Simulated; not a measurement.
# Ba2CuBrO2, HSE06: a self-consistent calculation at fixed positions

Program: an electronic-structure code (development build), plane waves with its own PAW datasets. The cell is strained, with displaced atoms. It was generated, and needn't be a real material.

## Input

Lengths are in Å, energies in eV and positions fractional. Keys for the starting density, mixing and convergence are left out.

```yaml
crystal:
  lattice:
    - [4.195016, 0.055096, -0.005846]
    - [-2.049794, 3.678882, 0.012038]
    - [-2.094993, 1.232037, 9.77073]
  atoms:
    - { symbol: Ba, position: [0.750745, 0.257159, 0.246447] }
    - { symbol: Ba, position: [0.254986, 0.765745, 0.757234] }
    - { symbol: Cu, position: [0.50311, 0.49572, 0.501907], spin: 1.0 }
    - { symbol: Br, position: [0.999557, 0.001962, 0.997407] }
    - { symbol: O, position: [0.424682, 0.550073, 0.311566] }
    - { symbol: O, position: [0.560248, 0.446885, 0.679934] }
kpoints:
  mp_grid: { grid: [3, 3, 1], shift: [0, 0, 0] }
magnetization:
  spin_polarized: true
scf:
  occupations: { method: fermi_dirac }
hamiltonian:
  pseudopotentials: { kind: paw }
  xc: hse06
basis:
  ecutwfc: 420
```

## Result

The hybrid ran on the mesh above. Its free energy and density were then corrected to a 5×5×2 mesh, by adding the change that a PBE run showed between the two meshes.

- Free energy: -22460.0413 eV per cell, -3743.3402 eV per atom (its zero depends on the PAW datasets)
- Valence electrons: 58
- k-points at the start of the run: 5
- Spin: collinear, with every site's spin moment under 0.01 μB

Electrons near each atom are the smooth valence density's integral over a sphere (radii in Å: Ba 1.40, Cu 1.40, Br 1.40, O 0.95). The spheres may overlap, only waves up to 11 Å⁻¹ are summed, and the values aren't ionic charges.

| Atom | Electrons |
|---|---|
| Ba 1 | 7.41 |
| Ba 2 | 7.39 |
| Cu 3 | 19.28 |
| Br 4 | 6.16 |
| O 5 | 5.70 |
| O 6 | 5.74 |

Long-wave Fourier components of the smooth valence density, as its integral over the cell times exp(-iG·r), in electrons:

| h k l | d, Å | Re | Im |
|---|---|---|---|
| 0 0 1 | 9.765 | -16.1 | 0.18 |
| 0 0 2 | 4.882 | 1.83 | -0.35 |
| 0 1 0 | 3.674 | -21.3 | -0.59 |
| 1 0 0 | 3.662 | -21.3 | -0.12 |
| 0 1 1 | 3.596 | 17.2 | 1.27 |
| 1 -1 -1 | 3.585 | -21.6 | 0.40 |
| 1 0 -1 | 3.579 | 17.9 | 0.03 |
| 1 -1 0 | 3.501 | 17.7 | -0.85 |
| 0 1 -1 | 3.300 | 27.6 | -0.01 |
| 1 0 1 | 3.296 | 26.5 | -0.65 |
| 0 0 3 | 3.255 | -3.42 | 1.50 |
| 1 -1 -2 | 3.244 | 26.3 | 0.19 |
| 0 1 2 | 3.139 | -8.53 | 0.34 |
| 1 0 -2 | 3.123 | -9.11 | -0.18 |

This state isn't known to be the ground state.
